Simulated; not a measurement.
# Sr4Pt4In2, r2SCANh: a self-consistent calculation at fixed positions

Program: an electronic-structure code (development build), plane waves with its own PAW datasets. The cell is a known structure type with other elements put in, then strained and with its atoms displaced. It was generated, and needn't be a real material.

## Input

Lengths are in Å, energies in eV and positions fractional. Keys for the starting density, mixing and convergence are left out.

```yaml
crystal:
  lattice:
    - [-0.121588, 6.02826, 0.000965]
    - [5.42001, -3.119772, -0.056904]
    - [2.09455, -0.040867, -7.972299]
  atoms:
    - { symbol: Sr, position: [0.520376, 0.738821, 0.630945] }
    - { symbol: Sr, position: [0.875181, 0.313638, 0.865214] }
    - { symbol: Sr, position: [0.501192, 0.342111, 0.339432] }
    - { symbol: Sr, position: [0.24703, 0.671531, 0.154793] }
    - { symbol: Pt, position: [0.29537, 0.264398, 0.998806] }
    - { symbol: Pt, position: [0.049652, 0.773251, 0.521833] }
    - { symbol: Pt, position: [0.745405, 0.69998, 0.979497] }
    - { symbol: Pt, position: [0.986122, 0.230754, 0.498701] }
    - { symbol: In, position: [0.121427, 0.012518, 0.756898] }
    - { symbol: In, position: [0.897317, 0.041141, 0.250774] }
kpoints:
  mp_grid: { grid: [2, 2, 1], shift: [0, 0, 0] }
magnetization:
  spin_polarized: false
scf:
  occupations: { method: cold, width: 0.1153 }
hamiltonian:
  pseudopotentials: { kind: paw }
  xc: r2scanh
basis:
  ecutwfc: 500
```

## Result

The hybrid ran on the mesh above. Its free energy and density were then corrected to a 4×4×3 mesh, by adding the change that an r2SCAN run showed between the two meshes.

- Free energy: -75592.1725 eV per cell, -7559.2172 eV per atom (its zero depends on the PAW datasets)
- Valence electrons: 138
- k-points at the start of the run: 4
- Spin: not polarised

Electrons near each atom are the smooth valence density's integral over a sphere (radii in Å: Sr 1.40, Pt 1.40, In 1.40). The spheres may overlap, only waves up to 11 Å⁻¹ are summed, and the values aren't ionic charges.

| Atom | Electrons |
|---|---|
| Sr 1 | 8.09 |
| Sr 2 | 8.09 |
| Sr 3 | 8.08 |
| Sr 4 | 8.04 |
| Pt 5 | 17.08 |
| Pt 6 | 16.96 |
| Pt 7 | 17.08 |
| Pt 8 | 17.11 |
| In 9 | 11.79 |
| In 10 | 11.67 |

Long-wave Fourier components of the smooth valence density, as its integral over the cell times exp(-iG·r), in electrons:

| h k l | d, Å | Re | Im |
|---|---|---|---|
| 0 0 1 | 7.950 | 0.58 | 2.76 |
| 1 -1 0 | 5.294 | 34.6 | 1.77 |
| 0 1 0 | 5.166 | 7.91 | -3.38 |
| 1 0 0 | 5.119 | 31.8 | -4.77 |
| 0 1 1 | 4.973 | -16.7 | 0.46 |
| 1 -1 -1 | 4.710 | 12.2 | -6.85 |
| 1 0 1 | 4.587 | -18.8 | 7.25 |
| 1 -1 1 | 4.155 | 26.9 | -4.04 |
| 1 0 -1 | 4.068 | -22.2 | -2.82 |
| 0 0 2 | 3.975 | 28.2 | 0.88 |
| 0 1 -1 | 3.888 | -4.36 | -5.59 |
| 0 1 2 | 3.651 | 4.22 | -0.83 |
| 1 -1 -2 | 3.407 | 3.64 | -11.3 |
| 1 0 2 | 3.360 | -2.53 | 1.19 |

This state isn't known to be the ground state.
